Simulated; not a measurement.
# S8CuFeCr4, r2SCAN: a self-consistent calculation at fixed positions

Program: an electronic-structure code (development build), plane waves with its own PAW datasets. The cell is strained, with displaced atoms. It was generated, and needn't be a real material.

## Input

Lengths are in Å, energies in eV and positions fractional. Keys for the starting density, mixing and convergence are left out.

```yaml
crystal:
  lattice:
    - [0.061415, 4.998963, 4.985438]
    - [5.021948, -0.000509, 5.047362]
    - [5.031229, 5.070168, -0.00979]
  atoms:
    - { symbol: S, position: [0.626653, 0.608657, 0.613852] }
    - { symbol: S, position: [0.151197, 0.619616, 0.613648] }
    - { symbol: S, position: [0.640192, 0.59509, 0.168876] }
    - { symbol: S, position: [0.619226, 0.163734, 0.593312] }
    - { symbol: S, position: [0.138375, 0.124065, 0.151693] }
    - { symbol: S, position: [0.626915, 0.135667, 0.135315] }
    - { symbol: S, position: [0.13238, 0.138718, 0.617653] }
    - { symbol: S, position: [0.122983, 0.625516, 0.129102] }
    - { symbol: Cu, position: [0.752049, 0.76997, 0.717891] }
    - { symbol: Fe, position: [0.011246, 0.993458, 0.022926] }
    - { symbol: Cr, position: [0.364896, 0.36303, 0.369742] }
    - { symbol: Cr, position: [0.900584, 0.361764, 0.379339] }
    - { symbol: Cr, position: [0.356799, 0.397148, 0.884632] }
    - { symbol: Cr, position: [0.39703, 0.860175, 0.375804] }
kpoints:
  mp_grid: { grid: [3, 3, 3], shift: [0.0, 0.5, 0.5] }
magnetization:
  spin_polarized: false
scf:
  occupations: { method: cold, width: 0.019 }
  lower_state_search: "off"
hamiltonian:
  pseudopotentials: { kind: paw }
  xc: r2scan
basis:
  ecutwfc: 500
```

## Result

- Free energy: -31897.6867 eV per cell, -2278.4062 eV per atom (its zero depends on the PAW datasets)
- Energy extrapolated to zero smearing: -31897.6870 eV per cell
- Valence electrons: 139
- k-points at the start of the run: 14
- Spin: not polarised

Electrons near each atom are the smooth valence density's integral over a sphere (radii in Å: S 1.32, Cu 1.40, Fe 1.40, Cr 1.40). The spheres may overlap, only waves up to 11 Å⁻¹ are summed, and the values aren't ionic charges.

| Atom | Electrons |
|---|---|
| S 1 | 5.44 |
| S 2 | 5.38 |
| S 3 | 5.34 |
| S 4 | 5.36 |
| S 5 | 5.47 |
| S 6 | 5.42 |
| S 7 | 5.42 |
| S 8 | 5.51 |
| Cu 9 | 18.58 |
| Fe 10 | 15.91 |
| Cr 11 | 13.41 |
| Cr 12 | 13.49 |
| Cr 13 | 13.20 |
| Cr 14 | 13.28 |

Long-wave Fourier components of the smooth valence density, as the integral over the cell of the density times exp(-iG·r), in electrons:

| h k l | d, Å | Re | Im |
|---|---|---|---|
| 0 0 1 | 5.828 | -9.38 | -5.84 |
| 0 1 0 | 5.813 | -3.82 | -1.04 |
| 1 1 1 | 5.813 | 0.07 | 2.46 |
| 1 0 0 | 5.719 | -1.74 | -3.12 |
| 1 0 1 | 5.034 | -1.61 | -6.19 |
| 1 1 0 | 5.021 | -4.04 | 1.83 |
| 0 1 1 | 4.995 | -5.53 | -2.36 |
| 0 1 -1 | 3.581 | 27.6 | -0.46 |
| 1 1 2 | 3.571 | 27.5 | -0.28 |
| 1 2 1 | 3.560 | 28.0 | -8.63 |
| 2 1 1 | 3.530 | 28.0 | -2.96 |
| 1 0 -1 | 3.523 | 27.7 | -3.95 |
| 1 -1 0 | 3.521 | 27.9 | 5.74 |
| 1 0 2 | 3.054 | 30.1 | -29.7 |

This state isn't known to be the ground state. Spin polarisation was switched off, and a magnetic state may lie much lower.
